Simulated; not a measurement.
# Ba2Bi2F6, PBE: a self-consistent calculation at fixed positions

Program: an electronic-structure code (development build), plane waves with its own PAW datasets. The cell is a known structure type with other elements put in, then strained and with its atoms displaced. It was generated, and needn't be a real material.

## Input

Lengths are in Å, energies in eV and positions fractional. Keys for the starting density, mixing and convergence are left out.

```yaml
crystal:
  lattice:
    - [3.207352, 1.765988, 5.055294]
    - [-3.295243, 1.781168, 5.104062]
    - [-0.030799, -3.81437, 5.174763]
  atoms:
    - { symbol: Ba, position: [0.203385, 0.249166, 0.269025] }
    - { symbol: Ba, position: [0.782093, 0.730112, 0.727538] }
    - { symbol: Bi, position: [0.032813, 0.016914, 0.979563] }
    - { symbol: Bi, position: [0.461919, 0.540894, 0.467101] }
    - { symbol: F, position: [0.769335, 0.72233, 0.270062] }
    - { symbol: F, position: [0.268588, 0.791925, 0.745488] }
    - { symbol: F, position: [0.661545, 0.275179, 0.816952] }
    - { symbol: F, position: [0.224749, 0.350788, 0.710312] }
    - { symbol: F, position: [0.732038, 0.189105, 0.29496] }
    - { symbol: F, position: [0.285356, 0.718088, 0.184222] }
kpoints:
  mp_grid: { grid: [4, 4, 4], shift: [0.0, 0.0, 0.0] }
magnetization:
  spin_polarized: false
scf:
  occupations: { method: fermi_dirac }
  lower_state_search: "off"
hamiltonian:
  pseudopotentials: { kind: paw }
  xc: pbe
basis:
  ecutwfc: 420
```

## Result

- Free energy: -41543.8451 eV per cell, -4154.3845 eV per atom (its zero depends on the PAW datasets)
- Energy extrapolated to zero smearing: -41543.7657 eV per cell
- Valence electrons: 92
- k-points at the start of the run: 36
- Spin: not polarised

Electrons near each atom are the smooth valence density's integral over a sphere (radii in Å: Ba 1.40, Bi 1.40, F 0.96). The spheres may overlap, only waves up to 11 Å⁻¹ are summed, and the values aren't ionic charges.

| Atom | Electrons |
|---|---|
| Ba 1 | 7.36 |
| Ba 2 | 7.35 |
| Bi 3 | 12.93 |
| Bi 4 | 13.13 |
| F 5 | 6.71 |
| F 6 | 6.73 |
| F 7 | 6.66 |
| F 8 | 6.82 |
| F 9 | 6.69 |
| F 10 | 6.77 |

Long-wave Fourier components of the smooth valence density, as its integral over the cell times exp(-iG·r), in electrons:

| h k l | d, Å | Re | Im |
|---|---|---|---|
| 0 0 1 | 5.307 | -0.74 | -0.89 |
| 0 1 0 | 5.279 | -3.48 | 2.98 |
| 1 0 0 | 5.215 | -1.19 | -5.72 |
| 1 1 1 | 5.109 | 4.39 | -3.90 |
| 0 1 1 | 4.592 | 20.6 | -2.39 |
| 1 0 1 | 4.547 | 21.0 | 0.47 |
| 1 1 0 | 4.441 | 21.6 | 0.68 |
| 1 -1 0 | 3.251 | 12.3 | 4.62 |
| 0 1 -1 | 3.238 | 13.6 | -1.26 |
| 1 0 -1 | 3.224 | 9.30 | -1.78 |
| 1 1 2 | 3.212 | 15.0 | 3.43 |
| 1 2 1 | 3.162 | 15.1 | 4.21 |
| 2 1 1 | 3.119 | 10.7 | -1.54 |
| 0 1 2 | 2.774 | 11.0 | 0.27 |

This state isn't known to be the ground state.
